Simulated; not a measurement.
# O6Ca2Pt2, r2SCAN: a self-consistent calculation at fixed positions

Program: an electronic-structure code (development build), plane waves with its own PAW datasets. The cell is strained, with displaced atoms. It was generated, and needn't be a real material. It carries a charge of -1 e.

## Input

Lengths are in Å, energies in eV and positions fractional. Keys for the starting density, mixing and convergence are left out.

```yaml
crystal:
  lattice:
    - [3.218585, 0.009845, 0.023994]
    - [1.593669, -4.856753, 0.02277]
    - [-0.056434, 0.015968, -7.334526]
  atoms:
    - { symbol: O, position: [0.920102, 0.156702, 0.744702] }
    - { symbol: O, position: [0.084754, 0.840296, 0.26683] }
    - { symbol: Ca, position: [0.218051, 0.495692, 0.772672] }
    - { symbol: Ca, position: [0.740559, 0.495957, 0.245039] }
    - { symbol: O, position: [0.634852, 0.764081, 0.963397] }
    - { symbol: O, position: [0.393138, 0.250663, 0.45305] }
    - { symbol: O, position: [0.38508, 0.240286, 0.044811] }
    - { symbol: O, position: [0.685897, 0.732021, 0.537128] }
    - { symbol: Pt, position: [0.94368, 0.006868, 0.013704] }
    - { symbol: Pt, position: [0.035775, 0.971757, 0.506172] }
kpoints:
  mp_grid: { grid: [6, 4, 3], shift: [0.0, 0.5, 0.0] }
magnetization:
  spin_polarized: false
scf:
  occupations: { method: fermi_dirac }
  lower_state_search: "off"
hamiltonian:
  pseudopotentials: { kind: paw }
  xc: r2scan
total_charge: -1
basis:
  ecutwfc: 500
```

## Result

- Free energy: -32115.1506 eV per cell, -3211.5151 eV per atom (its zero depends on the PAW datasets)
- Energy extrapolated to zero smearing: -32115.0779 eV per cell
- Valence electrons: 93
- k-points at the start of the run: 36
- Spin: not polarised

Electrons near each atom are the smooth valence density's integral over a sphere (radii in Å: O 0.95, Ca 1.40, Pt 1.40). The spheres may overlap, only waves up to 11 Å⁻¹ are summed, and the values aren't ionic charges.

| Atom | Electrons |
|---|---|
| O 1 | 5.78 |
| O 2 | 5.88 |
| Ca 3 | 8.69 |
| Ca 4 | 8.69 |
| O 5 | 5.84 |
| O 6 | 5.68 |
| O 7 | 5.87 |
| O 8 | 5.78 |
| Pt 9 | 17.86 |
| Pt 10 | 17.78 |

Long-wave Fourier components of the smooth valence density, as the integral over the cell of the density times exp(-iG·r), in electrons:

| h k l | d, Å | Re | Im |
|---|---|---|---|
| 0 0 1 | 7.334 | 0.64 | -1.45 |
| 0 1 0 | 4.862 | 19.5 | 1.49 |
| 0 1 -1 | 4.061 | -3.33 | -2.67 |
| 0 1 1 | 4.044 | 3.18 | -3.78 |
| 0 0 2 | 3.667 | 19.3 | -0.88 |
| 1 0 0 | 3.061 | 17.8 | 3.06 |
| 1 1 0 | 3.050 | 14.8 | 4.47 |
| 0 1 -2 | 2.934 | 27.5 | 5.39 |
| 0 1 2 | 2.921 | 25.8 | -1.03 |
| 1 0 -1 | 2.838 | -5.21 | 2.57 |
| 1 1 -1 | 2.832 | 2.05 | 5.41 |
| 1 0 1 | 2.812 | 1.64 | 6.32 |
| 1 1 1 | 2.800 | -4.54 | 1.08 |
| 0 0 3 | 2.445 | -0.88 | -1.85 |

This state isn't known to be the ground state.
